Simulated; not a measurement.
# Zn2SrSb2Zr, a composed functional: a self-consistent calculation at fixed positions

Program: an electronic-structure code (development build), plane waves with its own PAW datasets. The cell is a crystal's, with a point defect. It was generated, and needn't be a real material.

## Input

Lengths are in Å, energies in eV and positions fractional. Keys for the starting density, mixing and convergence are left out.

```yaml
crystal:
  lattice:
    - [2.328066, 4.219285, 0.031278]
    - [-2.429492, 4.277844, -0.001122]
    - [0.055556, 0.029854, 8.050595]
  atoms:
    - { symbol: Zn, position: [0.359428, 0.359714, 0.637315] }
    - { symbol: Zn, position: [0.654742, 0.712137, 0.358105] }
    - { symbol: Sr, position: [0.98952, 0.002777, 0.008239] }
    - { symbol: Sb, position: [0.349725, 0.363819, 0.25935] }
    - { symbol: Sb, position: [0.656631, 0.672616, 0.744539] }
    - { symbol: Zr, position: [0.924444, 0.99266, 0.48388] }
kpoints:
  mp_grid: { grid: [5, 4, 3], shift: [0.0, 0.5, 0.0] }
magnetization:
  spin_polarized: false
scf:
  occupations: { method: fermi_dirac }
  lower_state_search: "off"
hamiltonian:
  pseudopotentials: { kind: paw }
  xc: { exchange: r2scan, correlation: pbesol }
basis:
  ecutwfc: 500
```

## Result

- Free energy: -27443.4472 eV per cell, -4573.9079 eV per atom (its zero depends on the PAW datasets)
- Energy extrapolated to zero smearing: -27443.3880 eV per cell
- Valence electrons: 76
- k-points at the start of the run: 30
- Spin: not polarised

Electrons near each atom are the smooth valence density's integral over a sphere (radii in Å: Zn 1.40, Sr 1.40, Sb 1.40, Zr 1.40). The spheres may overlap, only waves up to 11 Å⁻¹ are summed, and the values aren't ionic charges.

| Atom | Electrons |
|---|---|
| Zn 1 | 11.25 |
| Zn 2 | 11.29 |
| Sr 3 | 7.98 |
| Sb 4 | 13.16 |
| Sb 5 | 13.12 |
| Zr 6 | 10.02 |

Long-wave Fourier components of the smooth valence density, as its integral over the cell times exp(-iG·r), in electrons:

| h k l | d, Å | Re | Im |
|---|---|---|---|
| 0 0 1 | 8.050 | -17.7 | -1.72 |
| 1 1 0 | 4.247 | -3.09 | 7.92 |
| 0 1 0 | 4.194 | -6.82 | 3.71 |
| 1 0 0 | 4.108 | -11.1 | 4.90 |
| 0 0 2 | 4.025 | -11.6 | 1.38 |
| 1 1 1 | 3.768 | 12.4 | -5.49 |
| 1 1 -1 | 3.745 | -2.54 | -5.35 |
| 0 1 -1 | 3.732 | 8.72 | 0.53 |
| 0 1 1 | 3.706 | -0.26 | -3.23 |
| 1 0 1 | 3.682 | 1.78 | -4.02 |
| 1 0 -1 | 3.636 | 12.1 | -1.94 |
| 1 1 2 | 2.933 | 28.9 | -1.01 |
| 0 1 -2 | 2.916 | 34.0 | -5.32 |
| 1 1 -2 | 2.911 | 4.47 | 5.66 |

This state isn't known to be the ground state.
